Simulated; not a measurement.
# Fe2O6Sr2, PBE +U: a self-consistent calculation at fixed positions

Program: an electronic-structure code (development build), plane waves with its own PAW datasets. The cell is a known structure type with other elements put in, at an estimated volume. It was generated, and needn't be a real material.

## Input

Lengths are in Å, energies in eV and positions fractional. Keys for the starting density, mixing and convergence are left out.

```yaml
crystal:
  lattice:
    - [0.0, 3.88941327, 3.88941327]
    - [3.88941327, 0.0, 3.88941327]
    - [3.88941327, 3.88941327, 0.0]
  atoms:
    - { symbol: Fe, position: [0.0, 0.0, 0.0], spin: 4.0 }
    - { symbol: Fe, position: [0.5, 0.5, 0.5], spin: 4.0 }
    - { symbol: O, position: [0.75, 0.25, 0.25] }
    - { symbol: O, position: [0.25, 0.75, 0.75] }
    - { symbol: O, position: [0.25, 0.75, 0.25] }
    - { symbol: O, position: [0.75, 0.25, 0.75] }
    - { symbol: O, position: [0.25, 0.25, 0.75] }
    - { symbol: O, position: [0.75, 0.75, 0.25] }
    - { symbol: Sr, position: [0.25, 0.25, 0.25] }
    - { symbol: Sr, position: [0.75, 0.75, 0.75] }
kpoints:
  mp_grid: { grid: [4, 4, 4], shift: [0.0, 0.0, 0.0] }
magnetization:
  spin_polarized: true
scf:
  occupations: { method: fermi_dirac, width: 0.0137 }
hamiltonian:
  pseudopotentials: { kind: paw }
  xc: pbe
  hubbard:
    sites: [{ species: Fe, l: d, u_eff: 5.26 }]
    projectors: all-electron-ortho-atomic
basis:
  ecutwfc: 420
```

## Result

- Free energy: -19452.7380 eV per cell, -1945.2738 eV per atom (its zero depends on the PAW datasets)
- Energy extrapolated to zero smearing: -19452.7361 eV per cell
- Valence electrons: 88
- k-points at the start of the run: 8
- Spin: collinear
- Total spin moment of the cell: about 8.1 μB

Electrons near each atom are the smooth valence density's integral over a sphere (radii in Å: Fe 1.40, O 0.95, Sr 1.40). The spheres may overlap, only waves up to 11 Å⁻¹ are summed, and the values aren't ionic charges. The spin moments are the program's own, from other spheres that don't overlap.

| Atom | Electrons | Spin moment, μB |
|---|---|---|
| Fe 1 | 16.31 | 3.59 |
| Fe 2 | 16.31 | 3.59 |
| O 3 | 5.67 | 0.03 |
| O 4 | 5.67 | 0.03 |
| O 5 | 5.67 | 0.03 |
| O 6 | 5.67 | 0.03 |
| O 7 | 5.67 | 0.03 |
| O 8 | 5.67 | 0.03 |
| Sr 9 | 8.06 | 0.01 |
| Sr 10 | 8.06 | 0.01 |

Long-wave Fourier components of the smooth valence density, as its integral over the cell times exp(-iG·r), in electrons:

| h k l | d, Å | Re | Im |
|---|---|---|---|
| 0 1 1 | 3.889 | 23.2 | 0.00 |
| 1 0 1 | 3.889 | 23.2 | 0.00 |
| 1 1 0 | 3.889 | 23.2 | 0.00 |
| 0 1 -1 | 2.750 | 20.9 | 0.00 |
| 1 0 -1 | 2.750 | 20.9 | 0.00 |
| 1 1 2 | 2.750 | 20.9 | 0.00 |
| 1 2 1 | 2.750 | 20.9 | 0.00 |
| 1 -1 0 | 2.750 | 20.9 | 0.00 |
| 2 1 1 | 2.750 | 20.9 | 0.00 |
| 0 0 2 | 2.246 | -8.62 | 0.00 |
| 0 2 0 | 2.246 | -8.62 | 0.00 |
| 2 0 0 | 2.246 | -8.62 | 0.00 |
| 2 2 2 | 2.246 | -8.62 | 0.00 |
| 0 2 2 | 1.945 | 37.8 | 0.00 |

This state isn't known to be the ground state.
